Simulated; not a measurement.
# Cl2As4In2Te4, r2SCAN: a self-consistent calculation at fixed positions

Program: an electronic-structure code (development build), plane waves with its own PAW datasets. The cell is a known structure type with other elements put in, at an estimated volume. It was generated, and needn't be a real material.

## Input

Lengths are in Å, energies in eV and positions fractional. Keys for the starting density, mixing and convergence are left out.

```yaml
crystal:
  lattice:
    - [0.0, 0.0, 6.717012]
    - [6.705129, 0.0, 0.0]
    - [3.352564, 7.569747, -3.358506]
  atoms:
    - { symbol: Cl, position: [0.25, 0.0, 0.0] }
    - { symbol: Cl, position: [0.75, 0.0, 0.0] }
    - { symbol: As, position: [0.60102, 0.61508, 0.20204] }
    - { symbol: As, position: [0.39898, 0.38492, 0.79796] }
    - { symbol: As, position: [0.89898, 0.81712, 0.79796] }
    - { symbol: As, position: [0.10102, 0.18288, 0.20204] }
    - { symbol: In, position: [0.75, 0.5, 0.0] }
    - { symbol: In, position: [0.25, 0.5, 0.0] }
    - { symbol: Te, position: [0.8239, 0.41513, 0.6478] }
    - { symbol: Te, position: [0.1761, 0.58487, 0.3522] }
    - { symbol: Te, position: [0.6761, 0.06293, 0.3522] }
    - { symbol: Te, position: [0.3239, 0.93707, 0.6478] }
kpoints:
  mp_grid: { grid: [3, 3, 3], shift: [0.0, 0.0, 0.0] }
magnetization:
  spin_polarized: false
scf:
  occupations: { method: gaussian, width: 0.1592 }
  lower_state_search: "off"
hamiltonian:
  pseudopotentials: { kind: paw }
  xc: r2scan
basis:
  ecutwfc: 500
```

## Result

- Free energy: -60822.9810 eV per cell, -5068.5817 eV per atom (its zero depends on the PAW datasets)
- Energy extrapolated to zero smearing: -60822.8914 eV per cell
- Valence electrons: 164
- k-points at the start of the run: 8
- Spin: not polarised

Electrons near each atom are the smooth valence density's integral over a sphere (radii in Å: Cl 1.28, As 1.40, In 1.40, Te 1.40). The spheres may overlap, only waves up to 11 Å⁻¹ are summed, and the values aren't ionic charges.

| Atom | Electrons |
|---|---|
| Cl 1 | 6.13 |
| Cl 2 | 6.13 |
| As 3 | 13.67 |
| As 4 | 13.67 |
| As 5 | 13.67 |
| As 6 | 13.67 |
| In 7 | 11.49 |
| In 8 | 11.49 |
| Te 9 | 13.83 |
| Te 10 | 13.83 |
| Te 11 | 13.83 |
| Te 12 | 13.83 |

Long-wave Fourier components of the smooth valence density, as its integral over the cell times exp(-iG·r), in electrons:

| h k l | d, Å | Re | Im |
|---|---|---|---|
| 0 0 1 | 7.570 | 17.7 | 0.00 |
| 0 1 0 | 6.131 | -17.6 | 0.00 |
| 0 1 1 | 6.131 | -17.6 | 0.00 |
| 0 1 2 | 4.032 | -8.88 | 0.00 |
| 0 1 -1 | 4.032 | -8.88 | 0.00 |
| 1 1 1 | 4.021 | -6.74 | 0.00 |
| 1 -1 0 | 4.021 | 6.74 | 0.00 |
| 1 -1 -2 | 4.021 | -6.74 | 0.00 |
| 1 1 -1 | 4.021 | 6.74 | 0.00 |
| 0 0 2 | 3.785 | -23.1 | 0.00 |
| 2 0 -1 | 3.358 | 58.8 | 0.00 |
| 0 2 1 | 3.353 | -54.5 | 0.00 |
| 2 0 0 | 3.070 | -33.3 | 0.00 |
| 2 0 -2 | 3.070 | -33.3 | 0.00 |

This state isn't known to be the ground state.
